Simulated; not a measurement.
# GaKF6RhNa, r2SCAN0: a self-consistent calculation at fixed positions

Program: an electronic-structure code (development build), plane waves with its own PAW datasets. The cell is a crystal's, with a point defect. It was generated, and needn't be a real material.

## Input

Lengths are in Å, energies in eV and positions fractional. Keys for the starting density, mixing and convergence are left out.

```yaml
crystal:
  lattice:
    - [-0.014178, 4.08634, 4.065037]
    - [4.163727, 0.00153, 4.049329]
    - [4.082325, 3.989231, 0.082931]
  atoms:
    - { symbol: Ga, position: [0.230339, 0.275719, 0.259914] }
    - { symbol: K, position: [0.747696, 0.757409, 0.733255] }
    - { symbol: F, position: [0.746748, 0.224517, 0.245238] }
    - { symbol: F, position: [0.206382, 0.773463, 0.255441] }
    - { symbol: F, position: [0.217992, 0.787969, 0.789195] }
    - { symbol: F, position: [0.767099, 0.200537, 0.760789] }
    - { symbol: F, position: [0.263569, 0.241991, 0.739146] }
    - { symbol: F, position: [0.788332, 0.743736, 0.250604] }
    - { symbol: Rh, position: [0.958663, 0.024456, 0.003524] }
    - { symbol: Na, position: [0.461538, 0.511998, 0.510608] }
kpoints:
  mp_grid: { grid: [2, 2, 3], shift: [0, 0, 0] }
magnetization:
  spin_polarized: false
scf:
  occupations: { method: fermi_dirac }
hamiltonian:
  pseudopotentials: { kind: paw }
  xc: r2scan0
total_charge: 1
basis:
  ecutwfc: 500
```

## Result

The hybrid ran on the mesh above. Its free energy and density were then corrected to a 4×4×4 mesh, by adding the change that an r2SCAN run showed between the two meshes.

- Free energy: -18098.2592 eV per cell, -1809.8259 eV per atom (its zero depends on the PAW datasets)
- Valence electrons: 89
- k-points at the start of the run: 8
- Spin: not polarised

Electrons near each atom are the smooth valence density's integral over a sphere (radii in Å: Ga 1.40, K 1.40, F 0.96, Rh 1.40, Na 1.40). The spheres may overlap, only waves up to 11 Å⁻¹ are summed, and the values aren't ionic charges.

| Atom | Electrons |
|---|---|
| Ga 1 | 11.21 |
| K 2 | 7.81 |
| F 3 | 6.78 |
| F 4 | 6.74 |
| F 5 | 6.77 |
| F 6 | 6.83 |
| F 7 | 6.74 |
| F 8 | 6.80 |
| Rh 9 | 17.35 |
| Na 10 | 8.84 |

Long-wave Fourier components of the smooth valence density, as its integral over the cell times exp(-iG·r), in electrons:

| h k l | d, Å | Re | Im |
|---|---|---|---|
| 1 0 0 | 4.737 | 11.3 | -2.19 |
| 1 1 1 | 4.716 | 11.7 | 3.80 |
| 0 1 0 | 4.710 | 9.75 | -5.02 |
| 0 0 1 | 4.587 | 5.78 | -3.87 |
| 0 1 1 | 4.129 | 16.5 | 1.65 |
| 1 0 1 | 4.035 | 15.6 | 0.90 |
| 1 1 0 | 4.014 | 15.4 | 7.49 |
| 1 -1 0 | 2.921 | 19.5 | 5.11 |
| 1 2 1 | 2.903 | 19.9 | 0.54 |
| 2 1 1 | 2.882 | 19.2 | 7.57 |
| 1 0 -1 | 2.854 | 19.0 | 7.18 |
| 1 1 2 | 2.852 | 20.0 | 0.50 |
| 0 1 -1 | 2.811 | 19.3 | -3.71 |
| 0 2 1 | 2.500 | 5.10 | 3.32 |

This state isn't known to be the ground state.
